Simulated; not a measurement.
# Li2Se, r2SCAN: a self-consistent calculation at fixed positions

Program: an electronic-structure code (development build), plane waves with its own PAW datasets. The cell matches entry 1011373 of the Crystallography Open Database, at 1.004 times its volume per atom.

## Input

Lengths are in Å, energies in eV and positions fractional. Keys for the starting density, mixing and convergence are left out.

```yaml
crystal:
  lattice:
    - [0.0, 3.006288, 3.006288]
    - [3.006288, 0.0, 3.006288]
    - [3.006288, 3.006288, 0.0]
  atoms:
    - { symbol: Li, position: [0.25, 0.25, 0.25] }
    - { symbol: Li, position: [0.75, 0.75, 0.75] }
    - { symbol: Se, position: [0.0, 0.0, 0.0] }
kpoints:
  mp_grid: { grid: [5, 5, 5], shift: [0.0, 0.0, 0.0] }
magnetization:
  spin_polarized: false
scf:
  occupations: { method: cold, width: 0.0251 }
  lower_state_search: "off"
hamiltonian:
  pseudopotentials: { kind: paw }
  xc: r2scan
basis:
  ecutwfc: 500
```

## Result

- Free energy: -5892.6797 eV per cell, -1964.2266 eV per atom (its zero depends on the PAW datasets)
- Energy extrapolated to zero smearing: -5892.6797 eV per cell
- Valence electrons: 22
- k-points at the start of the run: 10
- Spin: not polarised

Electrons near each atom are the smooth valence density's integral over a sphere (radii in Å: Li 1.40, Se 1.40). The spheres may overlap, only waves up to 11 Å⁻¹ are summed, and the values aren't ionic charges.

| Atom | Electrons |
|---|---|
| Li 1 | 2.77 |
| Li 2 | 2.77 |
| Se 3 | 15.21 |

Long-wave Fourier components of the smooth valence density, as its integral over the cell times exp(-iG·r), in electrons:

| h k l | d, Å | Re | Im |
|---|---|---|---|
| 0 0 1 | 3.471 | 12.0 | 0.00 |
| 0 1 0 | 3.471 | 12.0 | 0.00 |
| 1 0 0 | 3.471 | 12.0 | 0.00 |
| 1 1 1 | 3.471 | 12.0 | 0.00 |
| 0 1 1 | 3.006 | 7.29 | 0.00 |
| 1 0 1 | 3.006 | 7.29 | 0.00 |
| 1 1 0 | 3.006 | 7.29 | 0.00 |
| 0 1 -1 | 2.126 | 11.3 | 0.00 |
| 1 0 -1 | 2.126 | 11.3 | 0.00 |
| 1 1 2 | 2.126 | 11.3 | 0.00 |
| 1 2 1 | 2.126 | 11.3 | 0.00 |
| 1 -1 0 | 2.126 | 11.3 | 0.00 |
| 2 1 1 | 2.126 | 11.3 | 0.00 |
| 0 1 2 | 1.813 | 6.93 | 0.00 |

This state isn't known to be the ground state.
